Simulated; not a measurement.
# Si, a composed functional: a self-consistent calculation at fixed positions

Program: an electronic-structure code (development build), plane waves with its own PAW datasets. The system is an isolated atom, molecule or cluster in a periodic box.

## Input

Lengths are in Å, energies in eV and positions fractional. Keys for the starting density, mixing and convergence are left out.

```yaml
crystal:
  lattice:
    - [8.406743, 0.0, 0.0]
    - [0.0, 8.406743, 0.0]
    - [0.0, 0.0, 8.406743]
  atoms:
    - { symbol: Si, position: [0.5, 0.5, 0.5], spin: 2.0 }
kpoints:
  mp_grid: { grid: [1, 1, 1], shift: [0.0, 0.0, 0.0] }
magnetization:
  spin_polarized: true
scf:
  occupations: { method: fermi_dirac }
hamiltonian:
  pseudopotentials: { kind: paw }
  xc: { exchange: b88, correlation: pbe }
basis:
  ecutwfc: 420
```

## Result

- Free energy: -634.2985 eV per cell, -634.2985 eV per atom (its zero depends on the PAW datasets)
- Energy extrapolated to zero smearing: -634.2031 eV per cell
- Valence electrons: 4
- k-points at the start of the run: 1
- Spin: collinear
- Total spin moment of the cell: about 2.0 μB

Electrons near each atom are the smooth valence density's integral over a sphere (radii in Å: Si 1.40). The spheres may overlap, only waves up to 11 Å⁻¹ are summed, and the values aren't ionic charges. The spin moments are the program's own, from other spheres that don't overlap.

| Atom | Electrons | Spin moment, μB |
|---|---|---|
| Si 1 | 2.57 | 1.99 |

Long-wave Fourier components of the smooth valence density, as its integral over the cell times exp(-iG·r), in electrons:

| h k l | d, Å | Re | Im |
|---|---|---|---|
| 0 0 1 | 8.407 | -3.33 | 0.00 |
| 0 1 0 | 8.407 | -3.33 | 0.00 |
| 1 0 0 | 8.407 | -3.33 | 0.00 |
| 0 1 1 | 5.944 | 2.78 | 0.00 |
| 0 1 -1 | 5.944 | 2.78 | 0.00 |
| 1 0 1 | 5.944 | 2.78 | 0.00 |
| 1 0 -1 | 5.944 | 2.78 | 0.00 |
| 1 1 0 | 5.944 | 2.78 | 0.00 |
| 1 -1 0 | 5.944 | 2.78 | 0.00 |
| 1 1 1 | 4.854 | -2.33 | 0.00 |
| 1 1 -1 | 4.854 | -2.33 | 0.00 |
| 1 -1 1 | 4.854 | -2.33 | 0.00 |
| 1 -1 -1 | 4.854 | -2.33 | 0.00 |
| 0 0 2 | 4.203 | 1.95 | 0.00 |

This state isn't known to be the ground state.
